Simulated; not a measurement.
# Ag2Cd4Ga2S8, r2SCAN: a self-consistent calculation at fixed positions

Program: an electronic-structure code (development build), plane waves with its own PAW datasets. The cell is a known structure type with other elements put in, at an estimated volume, with no exact symmetry. It was generated, and needn't be a real material.

## Input

Lengths are in Å, energies in eV and positions fractional. Keys for the starting density, mixing and convergence are left out.

```yaml
crystal:
  lattice:
    - [8.41884908, 0.13387797, -0.05798681]
    - [0.11413903, 6.65334189, -0.17356765]
    - [-0.04702902, -0.16511365, 6.72893375]
  atoms:
    - { symbol: Ag, position: [0.000381, 0.373862, 0.485649] }
    - { symbol: Ag, position: [0.49561, 0.66855, 0.972366] }
    - { symbol: Cd, position: [0.23582, 0.810534, 0.514704] }
    - { symbol: Cd, position: [0.245497, 0.190939, 0.012075] }
    - { symbol: Cd, position: [0.726414, 0.820308, 0.505994] }
    - { symbol: Cd, position: [0.728699, 0.196923, 0.062764] }
    - { symbol: Ga, position: [0.497858, 0.325144, 0.521826] }
    - { symbol: Ga, position: [0.009451, 0.683935, 0.023415] }
    - { symbol: S, position: [0.255544, 0.168968, 0.398038] }
    - { symbol: S, position: [0.250781, 0.836651, 0.90554] }
    - { symbol: S, position: [0.752258, 0.196675, 0.393882] }
    - { symbol: S, position: [0.7443, 0.84348, 0.892581] }
    - { symbol: S, position: [0.981275, 0.675222, 0.341522] }
    - { symbol: S, position: [0.501549, 0.338803, 0.843823] }
    - { symbol: S, position: [0.514032, 0.64564, 0.385486] }
    - { symbol: S, position: [0.001451, 0.34075, 0.890014] }
kpoints:
  mp_grid: { grid: [2, 3, 3], shift: [0.0, 0.0, 0.5] }
magnetization:
  spin_polarized: false
scf:
  occupations: { method: methfessel_paxton, width: 0.1077 }
  lower_state_search: "off"
hamiltonian:
  pseudopotentials: { kind: paw }
  xc: r2scan
basis:
  ecutwfc: 500
```

## Result

- Free energy: -63116.5960 eV per cell, -3944.7872 eV per atom (its zero depends on the PAW datasets)
- Energy extrapolated to zero smearing: -63116.5960 eV per cell
- Valence electrons: 192
- k-points at the start of the run: 10
- Spin: not polarised

Electrons near each atom are the smooth valence density's integral over a sphere (radii in Å: Ag 1.40, Cd 1.40, Ga 1.40, S 1.32). The spheres may overlap, only waves up to 11 Å⁻¹ are summed, and the values aren't ionic charges.

| Atom | Electrons |
|---|---|
| Ag 1 | 18.19 |
| Ag 2 | 18.24 |
| Cd 3 | 18.63 |
| Cd 4 | 18.78 |
| Cd 5 | 18.81 |
| Cd 6 | 18.83 |
| Ga 7 | 12.14 |
| Ga 8 | 12.03 |
| S 9 | 5.34 |
| S 10 | 5.43 |
| S 11 | 5.50 |
| S 12 | 5.32 |
| S 13 | 5.59 |
| S 14 | 5.54 |
| S 15 | 5.43 |
| S 16 | 5.34 |

Long-wave Fourier components of the smooth valence density, as the integral over the cell of the density times exp(-iG·r), in electrons:

| h k l | d, Å | Re | Im |
|---|---|---|---|
| 1 0 0 | 8.415 | -3.44 | -0.56 |
| 0 0 1 | 6.722 | -1.23 | -4.93 |
| 0 1 0 | 6.644 | -4.96 | 1.53 |
| 1 1 0 | 5.299 | -2.43 | -4.95 |
| 1 0 -1 | 5.285 | -15.8 | 5.35 |
| 1 0 1 | 5.220 | -2.43 | -11.3 |
| 1 -1 0 | 5.134 | -4.49 | 4.46 |
| 0 1 -1 | 4.849 | 10.8 | -12.1 |
| 0 1 1 | 4.611 | -5.33 | -14.9 |
| 1 1 -1 | 4.262 | 4.45 | -1.25 |
| 2 0 0 | 4.207 | -11.4 | -12.6 |
| 1 -1 1 | 4.143 | 6.08 | 7.33 |
| 1 1 1 | 4.068 | 11.1 | -0.53 |
| 1 -1 -1 | 4.020 | 9.03 | -8.12 |

This state isn't known to be the ground state.
